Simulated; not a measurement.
# Co5Th, PBE: a self-consistent calculation at fixed positions

Program: an electronic-structure code (development build), plane waves with its own PAW datasets. The cell is disordered. It was generated, and needn't be a real material.

## Input

Lengths are in Å, energies in eV and positions fractional. Keys for the starting density, mixing and convergence are left out.

```yaml
crystal:
  lattice:
    - [3.820179, -0.369021, 0.120724]
    - [0.475449, 5.10576, 0.4451]
    - [0.384513, -0.032574, 4.648592]
  atoms:
    - { symbol: Co, position: [0.957656, 0.248244, 0.897526] }
    - { symbol: Co, position: [0.032747, 0.02885, 0.48944] }
    - { symbol: Co, position: [0.399383, 0.880797, 0.821493] }
    - { symbol: Co, position: [0.877383, 0.835058, 0.102864] }
    - { symbol: Co, position: [0.828954, 0.619447, 0.636379] }
    - { symbol: Th, position: [0.374457, 0.470498, 0.252167] }
kpoints:
  mp_grid: { grid: [5, 4, 4], shift: [0.5, 0.5, 0.5] }
magnetization:
  spin_polarized: false
scf:
  occupations: { method: fermi_dirac }
  lower_state_search: "off"
hamiltonian:
  pseudopotentials: { kind: paw }
  xc: pbe
basis:
  ecutwfc: 420
```

## Result

- Free energy: -38861.7446 eV per cell, -6476.9574 eV per atom (its zero depends on the PAW datasets)
- Energy extrapolated to zero smearing: -38861.5113 eV per cell
- Valence electrons: 97
- k-points at the start of the run: 40
- Spin: not polarised

Electrons near each atom are the smooth valence density's integral over a sphere (radii in Å: Co 1.39, Th 1.40). The spheres may overlap, only waves up to 11 Å⁻¹ are summed, and the values aren't ionic charges.

| Atom | Electrons |
|---|---|
| Co 1 | 16.87 |
| Co 2 | 16.87 |
| Co 3 | 16.86 |
| Co 4 | 17.11 |
| Co 5 | 17.00 |
| Th 6 | 8.77 |

Long-wave Fourier components of the smooth valence density, as its integral over the cell times exp(-iG·r), in electrons:

| h k l | d, Å | Re | Im |
|---|---|---|---|
| 0 1 0 | 5.127 | 15.1 | 14.4 |
| 0 0 1 | 4.616 | 5.55 | 16.3 |
| 1 0 0 | 3.815 | 28.5 | 10.5 |
| 0 1 1 | 3.591 | 1.98 | 0.51 |
| 0 1 -1 | 3.291 | 4.17 | -2.17 |
| 1 0 1 | 3.121 | -5.21 | 1.02 |
| 1 -1 0 | 3.076 | 15.7 | 0.11 |
| 1 1 0 | 3.045 | 0.03 | -17.9 |
| 1 0 -1 | 2.788 | -2.64 | 2.84 |
| 1 1 1 | 2.728 | 25.3 | -7.40 |
| 1 -1 1 | 2.608 | -11.7 | -4.93 |
| 0 2 0 | 2.564 | -2.26 | 6.61 |
| 1 -1 -1 | 2.514 | -11.8 | 33.6 |
| 1 1 -1 | 2.389 | -30.4 | 9.97 |

This state isn't known to be the ground state.
